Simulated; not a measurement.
# Ba3MgTa2O9, r2SCAN: a self-consistent calculation at fixed positions

Program: an electronic-structure code (development build), plane waves with its own PAW datasets. The cell is strained, with displaced atoms. It was generated, and needn't be a real material.

## Input

Lengths are in Å, energies in eV and positions fractional. Keys for the starting density, mixing and convergence are left out.

```yaml
crystal:
  lattice:
    - [5.575034, 0.003989, -0.006937]
    - [-2.784057, 4.880946, -0.026625]
    - [-0.008522, -0.042692, 6.916752]
  atoms:
    - { symbol: Ba, position: [0.326915, 0.663042, 0.664296] }
    - { symbol: Ba, position: [0.667617, 0.333396, 0.332224] }
    - { symbol: Ba, position: [0.998635, 0.999691, 0.000822] }
    - { symbol: Mg, position: [0.994875, 0.991074, 0.502787] }
    - { symbol: Ta, position: [0.337306, 0.671825, 0.178228] }
    - { symbol: Ta, position: [0.669487, 0.340337, 0.82455] }
    - { symbol: O, position: [0.505933, 0.008023, 0.999431] }
    - { symbol: O, position: [0.997123, 0.49733, 0.997314] }
    - { symbol: O, position: [0.492723, 0.493337, 0.005046] }
    - { symbol: O, position: [0.173402, 0.342798, 0.322797] }
    - { symbol: O, position: [0.664095, 0.828371, 0.330109] }
    - { symbol: O, position: [0.167127, 0.823766, 0.323163] }
    - { symbol: O, position: [0.337192, 0.169395, 0.670928] }
    - { symbol: O, position: [0.827755, 0.655602, 0.675436] }
    - { symbol: O, position: [0.820909, 0.172198, 0.675634] }
kpoints:
  mp_grid: { grid: [4, 4, 3], shift: [0.0, 0.5, 0.0] }
magnetization:
  spin_polarized: false
scf:
  occupations: { method: fermi_dirac }
  lower_state_search: "off"
hamiltonian:
  pseudopotentials: { kind: paw }
  xc: r2scan
basis:
  ecutwfc: 500
```

## Result

- Free energy: -44850.8940 eV per cell, -2990.0596 eV per atom (its zero depends on the PAW datasets)
- Energy extrapolated to zero smearing: -44850.8940 eV per cell
- Valence electrons: 120
- k-points at the start of the run: 24
- Spin: not polarised

Electrons near each atom are the smooth valence density's integral over a sphere (radii in Å: Ba 1.40, Mg 1.40, Ta 1.40, O 0.95). The spheres may overlap, only waves up to 11 Å⁻¹ are summed, and the values aren't ionic charges.

| Atom | Electrons |
|---|---|
| Ba 1 | 7.45 |
| Ba 2 | 7.45 |
| Ba 3 | 7.46 |
| Mg 4 | 9.86 |
| Ta 5 | 12.31 |
| Ta 6 | 12.43 |
| O 7 | 5.84 |
| O 8 | 5.86 |
| O 9 | 5.86 |
| O 10 | 5.82 |
| O 11 | 5.85 |
| O 12 | 5.86 |
| O 13 | 5.83 |
| O 14 | 5.86 |
| O 15 | 5.86 |

Long-wave Fourier components of the smooth valence density, as its integral over the cell times exp(-iG·r), in electrons:

| h k l | d, Å | Re | Im |
|---|---|---|---|
| 0 0 1 | 6.916 | 2.03 | -0.14 |
| 0 1 0 | 4.883 | -2.56 | 0.20 |
| 1 0 0 | 4.845 | -1.79 | 0.67 |
| 1 -1 0 | 4.839 | -2.00 | -0.68 |
| 0 1 -1 | 4.012 | -24.6 | -0.93 |
| 1 0 -1 | 3.983 | 2.88 | -0.49 |
| 1 -1 1 | 3.972 | 2.83 | -0.25 |
| 0 1 1 | 3.966 | 2.81 | -1.23 |
| 1 -1 -1 | 3.957 | -24.7 | 0.30 |
| 1 0 1 | 3.953 | -24.5 | 0.46 |
| 0 0 2 | 3.458 | -3.93 | -0.44 |
| 0 1 -2 | 2.839 | 3.19 | 0.27 |
| 1 0 -2 | 2.826 | 15.1 | -0.01 |
| 1 -1 2 | 2.819 | 14.8 | -0.36 |

This state isn't known to be the ground state.
